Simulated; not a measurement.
# Sn2Y2Au2, a composed functional: a self-consistent calculation at fixed positions

Program: an electronic-structure code (development build), plane waves with its own PAW datasets. The cell matches entry 1510305 of the Crystallography Open Database, at 1.003 times its volume per atom.

## Input

Lengths are in Å, energies in eV and positions fractional. Keys for the starting density, mixing and convergence are left out.

```yaml
crystal:
  lattice:
    - [2.320191, 4.018689, 0.0]
    - [-2.320191, 4.018689, 0.0]
    - [0.0, 0.0, 7.380366]
  atoms:
    - { symbol: Sn, position: [0.6667, 0.6666, 0.47249] }
    - { symbol: Sn, position: [0.3334, 0.3333, 0.97249] }
    - { symbol: "Y", position: [0.0, 0.0, 0.2498] }
    - { symbol: "Y", position: [0.0, 0.0, 0.7498] }
    - { symbol: Au, position: [0.6667, 0.6666, 0.07] }
    - { symbol: Au, position: [0.3334, 0.3333, 0.57] }
kpoints:
  mp_grid: { grid: [5, 5, 3], shift: [0.0, 0.0, 0.5] }
magnetization:
  spin_polarized: false
scf:
  occupations: { method: fermi_dirac }
  lower_state_search: "off"
hamiltonian:
  pseudopotentials: { kind: paw }
  xc: { exchange: { rpw86: 0.84, b88: 0.16 }, correlation: pbe }
basis:
  ecutwfc: 420
```

## Result

- Free energy: -46354.0655 eV per cell, -7725.6776 eV per atom (its zero depends on the PAW datasets)
- Energy extrapolated to zero smearing: -46354.0499 eV per cell
- Valence electrons: 88
- k-points at the start of the run: 24
- Spin: not polarised

Electrons near each atom are the smooth valence density's integral over a sphere (radii in Å: Sn 1.40, Y 1.40, Au 1.40). The spheres may overlap, only waves up to 11 Å⁻¹ are summed, and the values aren't ionic charges.

| Atom | Electrons |
|---|---|
| Sn 1 | 12.44 |
| Sn 2 | 12.44 |
| Y 3 | 8.90 |
| Y 4 | 8.90 |
| Au 5 | 17.98 |
| Au 6 | 17.98 |

Long-wave Fourier components of the smooth valence density, as its integral over the cell times exp(-iG·r), in electrons:

| h k l | d, Å | Re | Im |
|---|---|---|---|
| 1 1 0 | 4.019 | -10.6 | 0.00 |
| 0 1 0 | 4.019 | -10.6 | -0.01 |
| 1 0 0 | 4.019 | -10.6 | 0.01 |
| 0 0 2 | 3.690 | 22.6 | -14.6 |
| 1 1 1 | 3.529 | -12.6 | -4.99 |
| 1 1 -1 | 3.529 | 12.6 | -4.99 |
| 0 1 1 | 3.529 | 12.6 | 4.99 |
| 0 1 -1 | 3.529 | -12.6 | 4.98 |
| 1 0 1 | 3.529 | 12.6 | 4.98 |
| 1 0 -1 | 3.529 | -12.6 | 4.99 |
| 1 1 2 | 2.718 | -23.0 | 5.58 |
| 1 1 -2 | 2.718 | -23.0 | -5.58 |
| 0 1 2 | 2.718 | -23.0 | 5.58 |
| 0 1 -2 | 2.718 | -23.0 | -5.59 |

This state isn't known to be the ground state.
